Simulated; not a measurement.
# PtK2Br6, r2SCAN: a self-consistent calculation at fixed positions

Program: an electronic-structure code (development build), plane waves with its own PAW datasets. The cell is strained, with displaced atoms. It was generated, and needn't be a real material.

## Input

Lengths are in Å, energies in eV and positions fractional. Keys for the starting density, mixing and convergence are left out.

```yaml
crystal:
  lattice:
    - [-0.063246, 5.298147, 5.114674]
    - [5.379324, -0.120672, 5.1721]
    - [5.353674, 5.329922, -0.095022]
  atoms:
    - { symbol: Pt, position: [0.014623, 0.999517, 0.997184] }
    - { symbol: K, position: [0.266261, 0.251594, 0.260916] }
    - { symbol: K, position: [0.775096, 0.743963, 0.731956] }
    - { symbol: Br, position: [0.741715, 0.249355, 0.24851] }
    - { symbol: Br, position: [0.227791, 0.783324, 0.24266] }
    - { symbol: Br, position: [0.258295, 0.770083, 0.756169] }
    - { symbol: Br, position: [0.737581, 0.259227, 0.7736] }
    - { symbol: Br, position: [0.231725, 0.221146, 0.791032] }
    - { symbol: Br, position: [0.757167, 0.791896, 0.227864] }
kpoints:
  mp_grid: { grid: [3, 3, 3], shift: [0.5, 0.0, 0.5] }
magnetization:
  spin_polarized: false
scf:
  occupations: { method: methfessel_paxton, width: 0.2155 }
  lower_state_search: "off"
hamiltonian:
  pseudopotentials: { kind: paw }
  xc: r2scan
basis:
  ecutwfc: 500
```

## Result

- Free energy: -32388.4687 eV per cell, -3598.7187 eV per atom (its zero depends on the PAW datasets)
- Energy extrapolated to zero smearing: -32388.4692 eV per cell
- Valence electrons: 78
- k-points at the start of the run: 14
- Spin: not polarised

Electrons near each atom are the smooth valence density's integral over a sphere (radii in Å: Pt 1.40, K 1.40, Br 1.40). The spheres may overlap, only waves up to 11 Å⁻¹ are summed, and the values aren't ionic charges.

| Atom | Electrons |
|---|---|
| Pt 1 | 17.02 |
| K 2 | 7.78 |
| K 3 | 7.77 |
| Br 4 | 6.00 |
| Br 5 | 6.09 |
| Br 6 | 6.04 |
| Br 7 | 6.02 |
| Br 8 | 6.28 |
| Br 9 | 6.16 |

Long-wave Fourier components of the smooth valence density, as the integral over the cell of the density times exp(-iG·r), in electrons:

| h k l | d, Å | Re | Im |
|---|---|---|---|
| 0 1 0 | 6.219 | 19.5 | -0.29 |
| 0 0 1 | 6.182 | 18.0 | 0.03 |
| 1 0 0 | 6.128 | 16.6 | -1.30 |
| 1 1 1 | 6.034 | 20.2 | -1.44 |
| 0 1 1 | 5.397 | 11.4 | -2.42 |
| 1 0 1 | 5.372 | 11.5 | -0.63 |
| 1 1 0 | 5.189 | 11.5 | -0.52 |
| 1 -1 0 | 3.840 | 16.6 | -4.87 |
| 0 1 -1 | 3.788 | 17.3 | -0.13 |
| 1 1 2 | 3.776 | 16.5 | -0.75 |
| 1 0 -1 | 3.755 | 16.3 | -2.82 |
| 1 2 1 | 3.727 | 16.8 | -1.54 |
| 2 1 1 | 3.679 | 15.8 | -5.25 |
| 1 -1 1 | 3.270 | 11.9 | -1.09 |

This state isn't known to be the ground state.
